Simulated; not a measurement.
# NiGd2O2, r2SCAN +U with spin-orbit coupling: a self-consistent calculation at fixed positions

Program: an electronic-structure code (development build), plane waves with its own PAW datasets. The cell is a known structure type with other elements put in, at an estimated volume. It was generated, and needn't be a real material.

## Input

Lengths are in Å, energies in eV and positions fractional. Keys for the starting density, mixing and convergence are left out.

```yaml
crystal:
  lattice:
    - [3.22265, 0.0, 0.0]
    - [-1.611325, 2.790899, 0.0]
    - [-1.611325, 0.9303, 8.842698]
  atoms:
    - { symbol: Ni, position: [0.0, 0.0, 0.0], spin: 2, spin_axis: [0.48671, 0.16169, 0.85847] }
    - { symbol: Gd, position: [0.21395, 0.78605, 0.64185], spin: 7, spin_axis: [0.48671, 0.16169, 0.85847] }
    - { symbol: Gd, position: [0.78605, 0.21395, 0.35815], spin: 7, spin_axis: [0.48671, 0.16169, 0.85847] }
    - { symbol: O, position: [0.37589, 0.62411, 0.12767] }
    - { symbol: O, position: [0.62411, 0.37589, 0.87233] }
kpoints:
  mp_grid: { grid: [6, 6, 2], shift: [0.5, 0.5, 0.0] }
magnetization:
  noncollinear: true
  spin_orbit: true
scf:
  occupations: { method: fermi_dirac }
hamiltonian:
  pseudopotentials: { kind: paw_fr }
  xc: r2scan
  hubbard:
    projectors: all-electron-ortho-atomic
    sites:
      - { species: Gd, l: f, u_eff: 4.07 }
      - { species: Ni, l: d, u_eff: 1.72 }
basis:
  ecutwfc: 500
```

## Result

- Free energy: -25635.3298 eV per cell, -5127.0660 eV per atom (its zero depends on the PAW datasets)
- Energy extrapolated to zero smearing: -25635.3254 eV per cell
- Valence electrons: 66
- k-points at the start of the run: 36
- Spin: spinor wavefunctions
- Total spin moment of the cell: about (8.6, 2.9, 15.2) μB

Electrons near each atom are the smooth valence density's integral over a sphere (radii in Å: Ni 1.38, Gd 1.40, O 0.95). The spheres may overlap, only waves up to 11 Å⁻¹ are summed, and the values aren't ionic charges. The spin moments are the program's own, under a smooth weight round each atom that overlaps its neighbours', so an atom can show some of a neighbour's spin and they needn't add up to the total.

| Atom | Electrons | Spin moment (x, y, z), μB |
|---|---|---|
| Ni 1 | 17.18 | 0.82, 0.27, 1.45 |
| Gd 2 | 15.88 | 3.44, 1.14, 6.07 |
| Gd 3 | 15.88 | 3.44, 1.14, 6.07 |
| O 4 | 5.59 | 0.10, 0.03, 0.17 |
| O 5 | 5.59 | 0.10, 0.03, 0.17 |

Eigenvalues of the Hubbard occupation matrices (spin and orbital together):

- Ni 1 3d: 0.14 0.14 0.99 0.99 0.99 0.99 0.99 1.00 1.00 1.00
- Gd 2 4f: 0.00 0.00 0.00 0.00 0.00 0.01 0.01 1.00 1.00 1.00 1.00 1.00 1.00 1.00
- Gd 3 4f: 0.00 0.00 0.00 0.00 0.00 0.01 0.01 1.00 1.00 1.00 1.00 1.00 1.00 1.00

Long-wave Fourier components of the smooth valence density, as its integral over the cell times exp(-iG·r), in electrons:

| h k l | d, Å | Re | Im |
|---|---|---|---|
| 0 0 1 | 8.843 | 4.52 | 0.00 |
| 0 0 2 | 4.421 | 9.66 | 0.00 |
| 0 0 3 | 2.948 | 24.8 | 0.00 |
| 0 1 0 | 2.776 | 11.1 | 0.00 |
| 1 0 0 | 2.776 | 11.1 | 0.00 |
| 1 -1 -1 | 2.776 | 11.1 | 0.00 |
| 0 1 1 | 2.731 | -4.08 | 0.00 |
| 1 0 -1 | 2.731 | -4.08 | 0.00 |
| 1 -1 0 | 2.731 | -4.08 | 0.00 |
| 0 1 -1 | 2.572 | 15.5 | 0.00 |
| 1 0 1 | 2.572 | 15.5 | 0.00 |
| 1 -1 -2 | 2.572 | 15.5 | 0.00 |
| 0 1 2 | 2.470 | 33.2 | 0.00 |
| 1 0 -2 | 2.470 | 33.2 | 0.00 |

This state isn't known to be the ground state.
